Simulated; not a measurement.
# U2, PBE: a self-consistent calculation at fixed positions

Program: an electronic-structure code (development build), plane waves with its own PAW datasets. The cell matches entry 1539736 of the Crystallography Open Database, at 1.014 times its volume per atom.

## Input

Lengths are in Å, energies in eV and positions fractional. Keys for the starting density, mixing and convergence are left out.

```yaml
crystal:
  lattice:
    - [-1.77425014, 1.77425014, 1.77425014]
    - [1.77425014, -1.77425014, 1.77425014]
    - [3.54850028, 3.54850028, -3.54850028]
  atoms:
    - { symbol: U, position: [0.0, 0.0, 0.0] }
    - { symbol: U, position: [0.0, 0.0, 0.5] }
kpoints:
  mp_grid: { grid: [7, 7, 4], shift: [0.5, 0.5, 0.5] }
magnetization:
  spin_polarized: true
scf:
  occupations: { method: fermi_dirac }
hamiltonian:
  pseudopotentials: { kind: paw }
  xc: pbe
basis:
  ecutwfc: 420
```

## Result

- Free energy: -28180.5004 eV per cell, -14090.2502 eV per atom (its zero depends on the PAW datasets)
- Energy extrapolated to zero smearing: -28180.3707 eV per cell
- Valence electrons: 28
- k-points at the start of the run: 56
- Spin: collinear
- Total spin moment of the cell: about 1.6 μB

Electrons near each atom are the smooth valence density's integral over a sphere (radii in Å: U 1.40). The spheres may overlap, only waves up to 11 Å⁻¹ are summed, and the values aren't ionic charges. The spin moments are the program's own, from other spheres that don't overlap.

| Atom | Electrons | Spin moment, μB |
|---|---|---|
| U 1 | 11.31 | 0.69 |
| U 2 | 11.31 | 0.69 |

Long-wave Fourier components of the smooth valence density, as the integral over the cell of the density times exp(-iG·r), in electrons:

| h k l | d, Å | Re | Im |
|---|---|---|---|
| 0 0 2 | 2.509 | 7.51 | 0.00 |
| 0 1 0 | 2.509 | 7.52 | 0.00 |
| 0 1 -2 | 2.509 | 7.52 | 0.00 |
| 1 0 0 | 2.509 | 7.52 | 0.00 |
| 1 0 -2 | 2.509 | 7.52 | 0.00 |
| 1 -1 0 | 2.509 | 7.52 | 0.00 |
| 1 1 -2 | 1.774 | 2.22 | 0.00 |
| 1 -1 2 | 1.774 | 2.22 | 0.00 |
| 1 -1 -2 | 1.774 | 2.22 | 0.00 |
| 0 1 2 | 1.449 | 0.27 | 0.00 |
| 0 1 -4 | 1.449 | 0.27 | 0.00 |
| 0 2 -2 | 1.449 | 0.27 | 0.00 |
| 1 0 2 | 1.449 | 0.27 | 0.00 |
| 1 0 -4 | 1.449 | 0.27 | 0.00 |

This state isn't known to be the ground state. An open f shell has many self-consistent states, and a run often ends in a higher one.
